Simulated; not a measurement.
# SrNiF6Mn, r2SCAN +U: a self-consistent calculation at fixed positions

Program: an electronic-structure code (development build), plane waves with its own PAW datasets. The cell is a crystal's, with a point defect. It was generated, and needn't be a real material.

## Input

Lengths are in Å, energies in eV and positions fractional. Keys for the starting density, mixing and convergence are left out.

```yaml
crystal:
  lattice:
    - [3.850559, 2.235913, 2.370697]
    - [-3.711616, 2.038512, 2.330884]
    - [-0.101483, -4.13804, 2.225259]
  atoms:
    - { symbol: Sr, position: [0.51094, 0.486254, 0.492102] }
    - { symbol: Ni, position: [0.003343, 0.020612, 0.990137] }
    - { symbol: F, position: [0.319655, 0.919303, 0.283854] }
    - { symbol: F, position: [0.270909, 0.319695, 0.897197] }
    - { symbol: F, position: [0.926566, 0.271126, 0.290363] }
    - { symbol: F, position: [0.713114, 0.109087, 0.71889] }
    - { symbol: F, position: [0.074198, 0.727326, 0.732635] }
    - { symbol: F, position: [0.731164, 0.711589, 0.089345] }
    - { symbol: Mn, position: [0.912668, 0.015472, 0.525968] }
kpoints:
  mp_grid: { grid: [4, 4, 4], shift: [0.0, 0.5, 0.5] }
magnetization:
  spin_polarized: false
scf:
  occupations: { method: fermi_dirac, width: 0.016 }
  lower_state_search: "off"
hamiltonian:
  pseudopotentials: { kind: paw }
  xc: r2scan
  hubbard:
    projectors: all-electron-ortho-atomic
    sites:
      - { species: Mn, l: d, u_eff: 6.58 }
      - { species: Ni, l: d, u_eff: 2.17 }
basis:
  ecutwfc: 500
```

## Result

- Free energy: -18158.4468 eV per cell, -2017.6052 eV per atom (its zero depends on the PAW datasets)
- Energy extrapolated to zero smearing: -18158.4425 eV per cell
- Valence electrons: 85
- k-points at the start of the run: 32
- Spin: not polarised

Electrons near each atom are the smooth valence density's integral over a sphere (radii in Å: Sr 1.40, Ni 1.38, F 0.96, Mn 1.40). The spheres may overlap, only waves up to 11 Å⁻¹ are summed, and the values aren't ionic charges.

| Atom | Electrons |
|---|---|
| Sr 1 | 7.93 |
| Ni 2 | 18.58 |
| F 3 | 6.73 |
| F 4 | 6.73 |
| F 5 | 6.84 |
| F 6 | 7.03 |
| F 7 | 6.76 |
| F 8 | 6.72 |
| Mn 9 | 16.56 |

Eigenvalues of the Hubbard occupation matrices (for one spin):

- Ni 2 3d: 0.41 0.91 0.95 0.99 1.00
- Mn 9 3d: 0.08 0.18 0.49 0.99 0.99

Long-wave Fourier components of the smooth valence density, as its integral over the cell times exp(-iG·r), in electrons:

| h k l | d, Å | Re | Im |
|---|---|---|---|
| 1 0 0 | 4.857 | 25.3 | 6.99 |
| 0 1 0 | 4.697 | 25.8 | -4.23 |
| 0 0 1 | 4.557 | 2.41 | 3.22 |
| 1 -1 0 | 3.777 | 24.8 | 8.82 |
| 1 0 -1 | 3.740 | 8.33 | -10.7 |
| 0 1 -1 | 3.576 | 2.11 | -0.32 |
| 1 1 0 | 3.081 | 24.1 | 3.04 |
| 0 1 1 | 3.032 | 4.85 | 2.53 |
| 1 0 1 | 3.021 | 7.30 | -2.33 |
| 1 -1 -1 | 2.956 | 12.5 | -6.01 |
| 1 1 -1 | 2.897 | 14.1 | -8.83 |
| 1 -1 1 | 2.862 | 12.2 | -1.55 |
| 2 0 0 | 2.429 | 8.70 | 8.75 |
| 2 0 -1 | 2.360 | -12.6 | -8.43 |

This state isn't known to be the ground state.
